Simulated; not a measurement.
# Al2Ge4Tm4, r2SCAN: a self-consistent calculation at fixed positions

Program: an electronic-structure code (development build), plane waves with its own PAW datasets. The cell is a known structure type with other elements put in, then strained and with its atoms displaced. It was generated, and needn't be a real material.

## Input

Lengths are in Å, energies in eV and positions fractional. Keys for the starting density, mixing and convergence are left out.

```yaml
crystal:
  lattice:
    - [-0.048053, 5.534881, -0.017876]
    - [4.939851, -2.810245, 0.063353]
    - [1.83691, 0.006931, -7.320172]
  atoms:
    - { symbol: Al, position: [0.154071, 0.993725, 0.243266] }
    - { symbol: Al, position: [0.807158, 0.943566, 0.738896] }
    - { symbol: Ge, position: [0.284043, 0.318128, 0.499762] }
    - { symbol: Ge, position: [0.954266, 0.709439, 0.992807] }
    - { symbol: Ge, position: [0.7389, 0.739987, 0.493506] }
    - { symbol: Ge, position: [0.008303, 0.281901, 0.992914] }
    - { symbol: Tm, position: [0.473485, 0.701969, 0.146165] }
    - { symbol: Tm, position: [0.802544, 0.305872, 0.352845] }
    - { symbol: Tm, position: [0.53333, 0.290687, 0.831243] }
    - { symbol: Tm, position: [0.205936, 0.696111, 0.659904] }
kpoints:
  mp_grid: { grid: [4, 4, 3], shift: [0.5, 0.5, 0.0] }
magnetization:
  spin_polarized: false
scf:
  occupations: { method: fermi_dirac, width: 0.027 }
  lower_state_search: standard
hamiltonian:
  pseudopotentials: { kind: paw }
  xc: r2scan
basis:
  ecutwfc: 500
```

## Result

- Free energy: -69985.6735 eV per cell, -6998.5673 eV per atom (its zero depends on the PAW datasets)
- Energy extrapolated to zero smearing: -69985.5945 eV per cell
- Valence electrons: 154
- k-points at the start of the run: 24
- Spin: not polarised

Electrons near each atom are the smooth valence density's integral over a sphere (radii in Å: Al 1.40, Ge 1.40, Tm 1.40). The spheres may overlap, only waves up to 11 Å⁻¹ are summed, and the values aren't ionic charges.

| Atom | Electrons |
|---|---|
| Al 1 | 2.11 |
| Al 2 | 2.31 |
| Ge 3 | 13.20 |
| Ge 4 | 13.25 |
| Ge 5 | 13.36 |
| Ge 6 | 13.14 |
| Tm 7 | 20.92 |
| Tm 8 | 20.92 |
| Tm 9 | 20.93 |
| Tm 10 | 20.91 |

Long-wave Fourier components of the smooth valence density, as its integral over the cell times exp(-iG·r), in electrons:

| h k l | d, Å | Re | Im |
|---|---|---|---|
| 0 0 1 | 7.340 | -0.99 | 3.25 |
| 1 -1 0 | 4.828 | -11.1 | 3.02 |
| 0 1 0 | 4.781 | -31.7 | 1.39 |
| 1 0 0 | 4.752 | -5.04 | 3.67 |
| 0 1 1 | 4.515 | 2.88 | 1.85 |
| 1 -1 -1 | 4.259 | -28.3 | 1.41 |
| 1 0 1 | 4.229 | 20.5 | 0.25 |
| 1 -1 1 | 3.841 | 25.8 | -3.34 |
| 1 0 -1 | 3.786 | -21.4 | 2.29 |
| 0 0 2 | 3.670 | 15.1 | 1.66 |
| 0 1 -1 | 3.638 | 0.56 | 1.90 |
| 0 1 2 | 3.306 | 53.9 | 2.32 |
| 1 -1 -2 | 3.094 | -2.15 | 7.76 |
| 1 0 2 | 3.091 | -9.74 | 8.33 |

This state isn't known to be the ground state.
